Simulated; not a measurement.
# K3Sb2, r2SCAN: a self-consistent calculation at fixed positions

Program: an electronic-structure code (development build), plane waves with its own PAW datasets. The cell is a known structure type with other elements put in, then strained and with its atoms displaced. It was generated, and needn't be a real material.

## Input

Lengths are in Å, energies in eV and positions fractional. Keys for the starting density, mixing and convergence are left out.

```yaml
crystal:
  lattice:
    - [5.272085, -0.002801, -0.072781]
    - [-2.638469, 4.599338, 0.026331]
    - [-0.115065, -0.018364, 8.465602]
  atoms:
    - { symbol: K, position: [0.332187, 0.616759, 0.606446] }
    - { symbol: K, position: [0.683632, 0.297385, 0.368529] }
    - { symbol: Sb, position: [0.365707, 0.686297, 0.279556] }
    - { symbol: Sb, position: [0.665542, 0.373054, 0.76892] }
    - { symbol: K, position: [0.974308, 0.948516, 0.020126] }
kpoints:
  mp_grid: { grid: [4, 4, 2], shift: [0.5, 0.0, 0.0] }
magnetization:
  spin_polarized: false
scf:
  occupations: { method: gaussian, width: 0.0284 }
  lower_state_search: "off"
hamiltonian:
  pseudopotentials: { kind: paw }
  xc: r2scan
basis:
  ecutwfc: 500
```

## Result

- Free energy: -17624.3003 eV per cell, -3524.8601 eV per atom (its zero depends on the PAW datasets)
- Energy extrapolated to zero smearing: -17624.2973 eV per cell
- Valence electrons: 57
- k-points at the start of the run: 16
- Spin: not polarised

Electrons near each atom are the smooth valence density's integral over a sphere (radii in Å: K 1.40, Sb 1.40). The spheres may overlap, only waves up to 11 Å⁻¹ are summed, and the values aren't ionic charges.

| Atom | Electrons |
|---|---|
| K 1 | 7.96 |
| K 2 | 7.93 |
| Sb 3 | 13.14 |
| Sb 4 | 13.03 |
| K 5 | 7.82 |

Long-wave Fourier components of the smooth valence density, as its integral over the cell times exp(-iG·r), in electrons:

| h k l | d, Å | Re | Im |
|---|---|---|---|
| 0 0 1 | 8.463 | -4.72 | -1.86 |
| 0 1 0 | 4.598 | -13.4 | 2.69 |
| 1 -1 0 | 4.575 | -7.99 | 0.29 |
| 1 0 0 | 4.571 | -13.1 | 2.72 |
| 0 0 2 | 4.232 | -14.4 | 5.40 |
| 1 0 -1 | 4.066 | 20.7 | 3.20 |
| 1 -1 -1 | 4.061 | -2.46 | -9.71 |
| 0 1 -1 | 4.048 | -0.38 | 5.62 |
| 0 1 1 | 4.033 | 21.6 | -5.73 |
| 1 -1 1 | 3.989 | 24.1 | -2.44 |
| 1 0 1 | 3.979 | 1.17 | 4.77 |
| 1 0 -2 | 3.146 | 23.1 | 2.33 |
| 1 -1 -2 | 3.140 | 3.91 | 7.54 |
| 0 1 -2 | 3.120 | 6.32 | 3.15 |

This state isn't known to be the ground state.
